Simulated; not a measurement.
# Pd3Tl3Y3, a composed functional: a self-consistent calculation at fixed positions

Program: an electronic-structure code (development build), plane waves with its own PAW datasets. The cell is strained, with displaced atoms. It was generated, and needn't be a real material.

## Input

Lengths are in Å, energies in eV and positions fractional. Keys for the starting density, mixing and convergence are left out.

```yaml
crystal:
  lattice:
    - [3.884563, 6.748261, -0.009552]
    - [-3.863313, 6.735992, 0.05497]
    - [-0.031237, 0.012695, 3.845019]
  atoms:
    - { symbol: Pd, position: [0.029663, 0.99739, 0.429126] }
    - { symbol: Tl, position: [0.258529, 0.769052, 0.024561] }
    - { symbol: Tl, position: [0.799589, 0.997745, 0.95673] }
    - { symbol: Tl, position: [0.014162, 0.260443, 0.990213] }
    - { symbol: Pd, position: [0.336543, 0.335993, 0.024789] }
    - { symbol: Pd, position: [0.633317, 0.650478, 0.965947] }
    - { symbol: "Y", position: [0.579044, 0.416207, 0.545936] }
    - { symbol: "Y", position: [0.369569, 0.999565, 0.519351] }
    - { symbol: "Y", position: [0.993558, 0.584221, 0.4749] }
kpoints:
  mp_grid: { grid: [3, 3, 5], shift: [0.0, 0.0, 0.0] }
magnetization:
  spin_polarized: false
scf:
  occupations: { method: fermi_dirac }
  lower_state_search: "off"
hamiltonian:
  pseudopotentials: { kind: paw }
  xc: { exchange: rpw86, correlation: none }
basis:
  ecutwfc: 420
```

## Result

- Free energy: -66527.0125 eV per cell, -7391.8903 eV per atom (its zero depends on the PAW datasets)
- Energy extrapolated to zero smearing: -66526.9193 eV per cell
- Valence electrons: 126
- k-points at the start of the run: 23
- Spin: not polarised

Electrons near each atom are the smooth valence density's integral over a sphere (radii in Å: Pd 1.40, Tl 1.40, Y 1.40). The spheres may overlap, only waves up to 11 Å⁻¹ are summed, and the values aren't ionic charges.

| Atom | Electrons |
|---|---|
| Pd 1 | 17.78 |
| Tl 2 | 11.72 |
| Tl 3 | 11.49 |
| Tl 4 | 11.59 |
| Pd 5 | 17.32 |
| Pd 6 | 17.44 |
| Y 7 | 8.93 |
| Y 8 | 8.96 |
| Y 9 | 8.83 |

Long-wave Fourier components of the smooth valence density, as its integral over the cell times exp(-iG·r), in electrons:

| h k l | d, Å | Re | Im |
|---|---|---|---|
| 1 1 0 | 6.742 | 12.5 | -8.75 |
| 1 0 0 | 6.727 | 5.53 | -8.38 |
| 0 1 0 | 6.708 | 3.53 | -0.37 |
| 2 1 0 | 3.893 | 14.8 | 1.91 |
| 1 2 0 | 3.882 | 29.7 | 7.13 |
| 1 -1 0 | 3.873 | 28.6 | 0.80 |
| 0 0 1 | 3.845 | 20.6 | -1.89 |
| 2 2 0 | 3.371 | -4.66 | -4.09 |
| 2 0 0 | 3.363 | 6.83 | -0.65 |
| 0 1 1 | 3.361 | -14.2 | -5.08 |
| 0 2 0 | 3.354 | 6.94 | 2.69 |
| 1 0 -1 | 3.354 | -5.27 | 8.68 |
| 1 1 1 | 3.349 | -5.17 | -3.14 |
| 1 1 -1 | 3.330 | -10.5 | 4.21 |

This state isn't known to be the ground state.
